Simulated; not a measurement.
# SrZrO3, PBE: a self-consistent calculation at fixed positions

Program: an electronic-structure code (development build), plane waves with its own PAW datasets. The cell matches entry 1010424 of the Crystallography Open Database, at 0.981 times its volume per atom.

## Input

Lengths are in Å, energies in eV and positions fractional. Keys for the starting density, mixing and convergence are left out.

```yaml
crystal:
  lattice:
    - [4.063076, 0.0, 0.0]
    - [0.0, 4.063076, 0.0]
    - [0.0, 0.0, 4.063076]
  atoms:
    - { symbol: Sr, position: [0.5, 0.5, 0.5] }
    - { symbol: Zr, position: [0.0, 0.0, 0.0] }
    - { symbol: O, position: [0.5, 0.0, 0.0] }
    - { symbol: O, position: [0.0, 0.5, 0.0] }
    - { symbol: O, position: [0.0, 0.0, 0.5] }
kpoints:
  mp_grid: { grid: [5, 5, 5], shift: [0.5, 0.5, 0.5] }
magnetization:
  spin_polarized: false
scf:
  occupations: { method: fermi_dirac }
  lower_state_search: "off"
hamiltonian:
  pseudopotentials: { kind: paw }
  xc: pbe
basis:
  ecutwfc: 420
```

## Result

- Free energy: -9438.9291 eV per cell, -1887.7858 eV per atom (its zero depends on the PAW datasets)
- Energy extrapolated to zero smearing: -9438.9291 eV per cell
- Valence electrons: 40
- k-points at the start of the run: 10
- Spin: not polarised

Electrons near each atom are the smooth valence density's integral over a sphere (radii in Å: Sr 1.40, Zr 1.40, O 0.95). The spheres may overlap, only waves up to 11 Å⁻¹ are summed, and the values aren't ionic charges.

| Atom | Electrons |
|---|---|
| Sr 1 | 8.00 |
| Zr 2 | 10.85 |
| O 3 | 5.78 |
| O 4 | 5.78 |
| O 5 | 5.78 |

Long-wave Fourier components of the smooth valence density, as its integral over the cell times exp(-iG·r), in electrons:

| h k l | d, Å | Re | Im |
|---|---|---|---|
| 0 0 1 | 4.063 | 6.84 | 0.00 |
| 0 1 0 | 4.063 | 6.84 | 0.00 |
| 1 0 0 | 4.063 | 6.84 | 0.00 |
| 0 1 1 | 2.873 | 5.57 | 0.00 |
| 0 1 -1 | 2.873 | 5.57 | 0.00 |
| 1 0 1 | 2.873 | 5.57 | 0.00 |
| 1 0 -1 | 2.873 | 5.57 | 0.00 |
| 1 1 0 | 2.873 | 5.57 | 0.00 |
| 1 -1 0 | 2.873 | 5.57 | 0.00 |
| 1 1 1 | 2.346 | -10.1 | 0.00 |
| 1 1 -1 | 2.346 | -10.1 | 0.00 |
| 1 -1 1 | 2.346 | -10.1 | 0.00 |
| 1 -1 -1 | 2.346 | -10.1 | 0.00 |
| 0 0 2 | 2.031 | 15.1 | 0.00 |

This state isn't known to be the ground state.
